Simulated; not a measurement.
# Mn2As2Zn, a composed functional: a self-consistent calculation at fixed positions

Program: an electronic-structure code (development build), plane waves with its own PAW datasets. The cell is strained, with displaced atoms. It was generated, and needn't be a real material.

## Input

Lengths are in Å, energies in eV and positions fractional. Keys for the starting density, mixing and convergence are left out.

```yaml
crystal:
  lattice:
    - [3.990028, 0.00413, 0.029797]
    - [-1.991437, 3.500536, -0.03197]
    - [0.047773, -0.031606, 6.40293]
  atoms:
    - { symbol: Mn, position: [0.365361, 0.668224, 0.359842], spin: 4.5 }
    - { symbol: Mn, position: [0.620022, 0.295748, 0.626731], spin: 4.5 }
    - { symbol: As, position: [0.400956, 0.706229, 0.762167] }
    - { symbol: As, position: [0.641813, 0.325291, 0.19729] }
    - { symbol: Zn, position: [0.882716, 0.895766, 0.013481] }
kpoints:
  mp_grid: { grid: [3, 3, 2], shift: [0, 0, 0] }
magnetization:
  spin_polarized: true
scf:
  occupations: { method: fermi_dirac }
hamiltonian:
  pseudopotentials: { kind: paw }
  xc:
    exchange: pbe
    correlation: pbe
    exx: [{ coeff: 0.345, omega: 1.013 }, { coeff: 0.1 }]
basis:
  ecutwfc: 420
```

## Result

The hybrid ran on the mesh above. Its free energy and density were then corrected to a 5×5×3 mesh, by adding the change that a PBE run showed between the two meshes.

- Free energy: -20829.6120 eV per cell, -4165.9224 eV per atom (its zero depends on the PAW datasets)
- Valence electrons: 72
- k-points at the start of the run: 10
- Spin: collinear
- Total spin moment of the cell: about -0.1 μB

Electrons near each atom are the smooth valence density's integral over a sphere (radii in Å: Mn 1.40, As 1.40, Zn 1.40). The spheres may overlap, only waves up to 11 Å⁻¹ are summed, and the values aren't ionic charges. The spin moments are the program's own, from other spheres that don't overlap.

| Atom | Electrons | Spin moment, μB |
|---|---|---|
| Mn 1 | 14.21 | -4.04 |
| Mn 2 | 14.32 | 3.95 |
| As 3 | 14.51 | 0.01 |
| As 4 | 14.40 | -0.02 |
| Zn 5 | 11.33 | 0.00 |

Long-wave Fourier components of the smooth valence density, as its integral over the cell times exp(-iG·r), in electrons:

| h k l | d, Å | Re | Im |
|---|---|---|---|
| 0 0 1 | 6.402 | -1.86 | -0.95 |
| 0 1 0 | 3.502 | -9.56 | 5.39 |
| 1 0 0 | 3.470 | -24.9 | 7.55 |
| 1 -1 0 | 3.464 | -7.85 | 1.65 |
| 0 0 2 | 3.201 | -12.4 | -6.56 |
| 0 1 -1 | 3.086 | 14.3 | 1.24 |
| 1 -1 1 | 3.069 | 8.09 | -2.39 |
| 1 0 1 | 3.061 | 16.2 | 4.94 |
| 0 1 1 | 3.060 | 6.41 | 7.14 |
| 1 0 -1 | 3.040 | 10.5 | 10.7 |
| 1 -1 -1 | 3.024 | 16.3 | -0.36 |
| 0 1 -2 | 2.374 | 32.8 | 1.84 |
| 1 -1 2 | 2.372 | -8.51 | -0.99 |
| 1 0 2 | 2.362 | 35.4 | 7.66 |

This state isn't known to be the ground state.
